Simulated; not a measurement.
# Ba2CoO6Mo, PBEsol: a self-consistent calculation at fixed positions

Program: an electronic-structure code (development build), plane waves with its own PAW datasets. The cell is a known structure type with other elements put in, at an estimated volume. It was generated, and needn't be a real material.

## Input

Lengths are in Å, energies in eV and positions fractional. Keys for the starting density, mixing and convergence are left out.

```yaml
crystal:
  lattice:
    - [0.0, 4.050828, 4.050828]
    - [4.050828, 0.0, 4.050828]
    - [4.050828, 4.050828, 0.0]
  atoms:
    - { symbol: Ba, position: [0.25, 0.25, 0.25] }
    - { symbol: Ba, position: [0.75, 0.75, 0.75] }
    - { symbol: Co, position: [0.0, 0.0, 0.0] }
    - { symbol: O, position: [0.738, 0.262, 0.262] }
    - { symbol: O, position: [0.262, 0.738, 0.262] }
    - { symbol: O, position: [0.262, 0.738, 0.738] }
    - { symbol: O, position: [0.738, 0.262, 0.738] }
    - { symbol: O, position: [0.262, 0.262, 0.738] }
    - { symbol: O, position: [0.738, 0.738, 0.262] }
    - { symbol: Mo, position: [0.5, 0.5, 0.5] }
kpoints:
  mp_grid: { grid: [4, 4, 4], shift: [0.0, 0.0, 0.0] }
magnetization:
  spin_polarized: false
scf:
  occupations: { method: fermi_dirac, width: 0.0135 }
  lower_state_search: "off"
hamiltonian:
  pseudopotentials: { kind: paw }
  xc: pbesol
basis:
  ecutwfc: 420
```

## Result

- Free energy: -25087.5549 eV per cell, -2508.7555 eV per atom (its zero depends on the PAW datasets)
- Energy extrapolated to zero smearing: -25087.5541 eV per cell
- Valence electrons: 87
- k-points at the start of the run: 8
- Spin: not polarised

Electrons near each atom are the smooth valence density's integral over a sphere (radii in Å: Ba 1.40, Co 1.39, O 0.95, Mo 1.40). The spheres may overlap, only waves up to 11 Å⁻¹ are summed, and the values aren't ionic charges.

| Atom | Electrons |
|---|---|
| Ba 1 | 7.41 |
| Ba 2 | 7.41 |
| Co 3 | 16.50 |
| O 4 | 5.67 |
| O 5 | 5.67 |
| O 6 | 5.67 |
| O 7 | 5.67 |
| O 8 | 5.67 |
| O 9 | 5.67 |
| Mo 10 | 13.75 |

Long-wave Fourier components of the smooth valence density, as its integral over the cell times exp(-iG·r), in electrons:

| h k l | d, Å | Re | Im |
|---|---|---|---|
| 0 0 1 | 4.678 | 1.83 | 0.00 |
| 0 1 0 | 4.678 | 1.83 | 0.00 |
| 1 0 0 | 4.678 | 1.83 | 0.00 |
| 1 1 1 | 4.678 | 1.83 | 0.00 |
| 0 1 1 | 4.051 | 23.5 | 0.00 |
| 1 0 1 | 4.051 | 23.5 | 0.00 |
| 1 1 0 | 4.051 | 23.5 | 0.00 |
| 0 1 -1 | 2.864 | 17.1 | 0.00 |
| 1 0 -1 | 2.864 | 17.1 | 0.00 |
| 1 1 2 | 2.864 | 17.1 | 0.00 |
| 1 -1 0 | 2.864 | 17.1 | 0.00 |
| 1 2 1 | 2.864 | 17.1 | 0.00 |
| 2 1 1 | 2.864 | 17.1 | 0.00 |
| 0 1 2 | 2.443 | 5.81 | 0.00 |

This state isn't known to be the ground state.
